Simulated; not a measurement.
# Ce12Ru4, LDA: a self-consistent calculation at fixed positions

Program: an electronic-structure code (development build), plane waves with its own PAW datasets. The cell is strained, with displaced atoms. It was generated, and needn't be a real material.

## Input

Lengths are in Å, energies in eV and positions fractional. Keys for the starting density, mixing and convergence are left out.

```yaml
crystal:
  lattice:
    - [7.31340194, 0.04383525, 0.3328444]
    - [0.05969995, 9.56034759, -0.23954177]
    - [0.29501908, -0.15589766, 6.39250028]
  atoms:
    - { symbol: Ce, position: [0.18284692, 0.05958814, 0.65692992] }
    - { symbol: Ce, position: [0.32119811, 0.94047415, 0.17931453] }
    - { symbol: Ce, position: [0.6683037, 0.43665251, 0.82145074] }
    - { symbol: Ce, position: [0.8272116, 0.56634556, 0.33547691] }
    - { symbol: Ce, position: [0.81781904, 0.93447729, 0.35390432] }
    - { symbol: Ce, position: [0.67902387, 0.06818618, 0.83226073] }
    - { symbol: Ce, position: [0.34032957, 0.55678492, 0.16099114] }
    - { symbol: Ce, position: [0.18764431, 0.43439593, 0.66557147] }
    - { symbol: Ce, position: [0.05511435, 0.24575204, 0.14363456] }
    - { symbol: Ce, position: [0.44976696, 0.75393756, 0.64914107] }
    - { symbol: Ce, position: [0.53676211, 0.25228723, 0.36582202] }
    - { symbol: Ce, position: [0.94651196, 0.75002437, 0.85748728] }
    - { symbol: Ru, position: [0.38114774, 0.24554877, 0.97327097] }
    - { symbol: Ru, position: [0.13606183, 0.74913687, 0.464959] }
    - { symbol: Ru, position: [0.86942602, 0.24988953, 0.54761862] }
    - { symbol: Ru, position: [0.62913985, 0.75981693, 0.03427788] }
kpoints:
  mp_grid: { grid: [3, 2, 3], shift: [0.5, 0.0, 0.0] }
magnetization:
  spin_polarized: false
scf:
  occupations: { method: gaussian, width: 0.0958 }
  lower_state_search: "off"
hamiltonian:
  pseudopotentials: { kind: paw }
  xc: lda
basis:
  ecutwfc: 420
```

## Result

- Free energy: -99803.4908 eV per cell, -6237.7182 eV per atom (its zero depends on the PAW datasets)
- Energy extrapolated to zero smearing: -99803.3317 eV per cell
- Valence electrons: 208
- k-points at the start of the run: 10
- Spin: not polarised

Electrons near each atom are the smooth valence density's integral over a sphere (radii in Å: Ce 1.40, Ru 1.40). The spheres may overlap, only waves up to 11 Å⁻¹ are summed, and the values aren't ionic charges.

| Atom | Electrons |
|---|---|
| Ce 1 | 9.40 |
| Ce 2 | 9.44 |
| Ce 3 | 9.47 |
| Ce 4 | 9.36 |
| Ce 5 | 9.39 |
| Ce 6 | 9.46 |
| Ce 7 | 9.43 |
| Ce 8 | 9.37 |
| Ce 9 | 9.54 |
| Ce 10 | 9.47 |
| Ce 11 | 9.46 |
| Ce 12 | 9.58 |
| Ru 13 | 15.32 |
| Ru 14 | 15.27 |
| Ru 15 | 15.25 |
| Ru 16 | 15.31 |

Long-wave Fourier components of the smooth valence density, as its integral over the cell times exp(-iG·r), in electrons:

| h k l | d, Å | Re | Im |
|---|---|---|---|
| 0 1 0 | 9.551 | 1.68 | -0.56 |
| 1 0 0 | 7.290 | -3.89 | -0.72 |
| 0 0 1 | 6.366 | -2.42 | 1.56 |
| 1 1 0 | 5.839 | -0.29 | 1.40 |
| 1 -1 0 | 5.751 | 1.38 | -1.06 |
| 0 1 -1 | 5.425 | -8.38 | 0.00 |
| 0 1 1 | 5.178 | 7.75 | -0.77 |
| 1 0 1 | 5.030 | -34.0 | 1.40 |
| 0 2 0 | 4.775 | -39.3 | 1.18 |
| 1 0 -1 | 4.590 | -27.4 | 0.33 |
| 1 -1 1 | 4.504 | 29.4 | -1.34 |
| 1 1 1 | 4.398 | -31.2 | 3.51 |
| 1 1 -1 | 4.214 | -29.9 | -2.01 |
| 1 -1 -1 | 4.065 | 30.6 | 2.67 |

This state isn't known to be the ground state.
